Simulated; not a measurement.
# Pd4Gd4, a composed functional: a self-consistent calculation at fixed positions

Program: an electronic-structure code (development build), plane waves with its own PAW datasets. The cell is a known structure type with other elements put in, at an estimated volume. It was generated, and needn't be a real material.

## Input

Lengths are in Å, energies in eV and positions fractional. Keys for the starting density, mixing and convergence are left out.

```yaml
crystal:
  lattice:
    - [7.139182, 0.0, 0.0]
    - [0.0, 4.442556, 0.0]
    - [0.0, 0.0, 5.55469]
  atoms:
    - { symbol: Pd, position: [0.04, 0.25, 0.653] }
    - { symbol: Pd, position: [0.46, 0.75, 0.153] }
    - { symbol: Pd, position: [0.54, 0.25, 0.847] }
    - { symbol: Pd, position: [0.96, 0.75, 0.347] }
    - { symbol: Gd, position: [0.185, 0.25, 0.144] }
    - { symbol: Gd, position: [0.315, 0.75, 0.644] }
    - { symbol: Gd, position: [0.685, 0.25, 0.356] }
    - { symbol: Gd, position: [0.815, 0.75, 0.856] }
kpoints:
  mp_grid: { grid: [3, 4, 3], shift: [0.5, 0.5, 0.0] }
magnetization:
  spin_polarized: false
scf:
  occupations: { method: fermi_dirac, width: 0.0207 }
  lower_state_search: "off"
hamiltonian:
  pseudopotentials: { kind: paw }
  xc: { exchange: pbe, correlation: lyp }
basis:
  ecutwfc: 420
```

## Result

- Free energy: -65154.5220 eV per cell, -8144.3152 eV per atom (its zero depends on the PAW datasets)
- Energy extrapolated to zero smearing: -65154.4950 eV per cell
- Valence electrons: 144
- k-points at the start of the run: 8
- Spin: not polarised

Electrons near each atom are the smooth valence density's integral over a sphere (radii in Å: Pd 1.40, Gd 1.40). The spheres may overlap, only waves up to 11 Å⁻¹ are summed, and the values aren't ionic charges.

| Atom | Electrons |
|---|---|
| Pd 1 | 17.42 |
| Pd 2 | 17.42 |
| Pd 3 | 17.42 |
| Pd 4 | 17.42 |
| Gd 5 | 15.93 |
| Gd 6 | 15.93 |
| Gd 7 | 15.93 |
| Gd 8 | 15.93 |

Long-wave Fourier components of the smooth valence density, as the integral over the cell of the density times exp(-iG·r), in electrons:

| h k l | d, Å | Re | Im |
|---|---|---|---|
| 1 0 1 | 4.384 | -19.1 | 0.00 |
| 1 0 -1 | 4.384 | -19.1 | 0.00 |
| 2 0 0 | 3.570 | 13.3 | 0.00 |
| 0 1 1 | 3.469 | 5.53 | 0.00 |
| 0 1 -1 | 3.469 | -5.53 | 0.00 |
| 1 1 1 | 3.120 | -17.9 | 0.00 |
| 1 1 -1 | 3.120 | -17.9 | 0.00 |
| 1 -1 1 | 3.120 | 17.9 | 0.00 |
| 1 -1 -1 | 3.120 | 17.9 | 0.00 |
| 2 0 1 | 3.003 | -5.71 | 0.00 |
| 2 0 -1 | 3.003 | 5.71 | 0.00 |
| 2 1 0 | 2.783 | -50.0 | 0.00 |
| 2 -1 0 | 2.783 | 50.0 | 0.00 |
| 0 0 2 | 2.777 | -24.6 | 0.00 |

A later search on this cell and these settings reached a state 83 meV per atom lower, so the state above isn't the ground state. Spin polarisation was switched off, and a magnetic state may lie much lower.
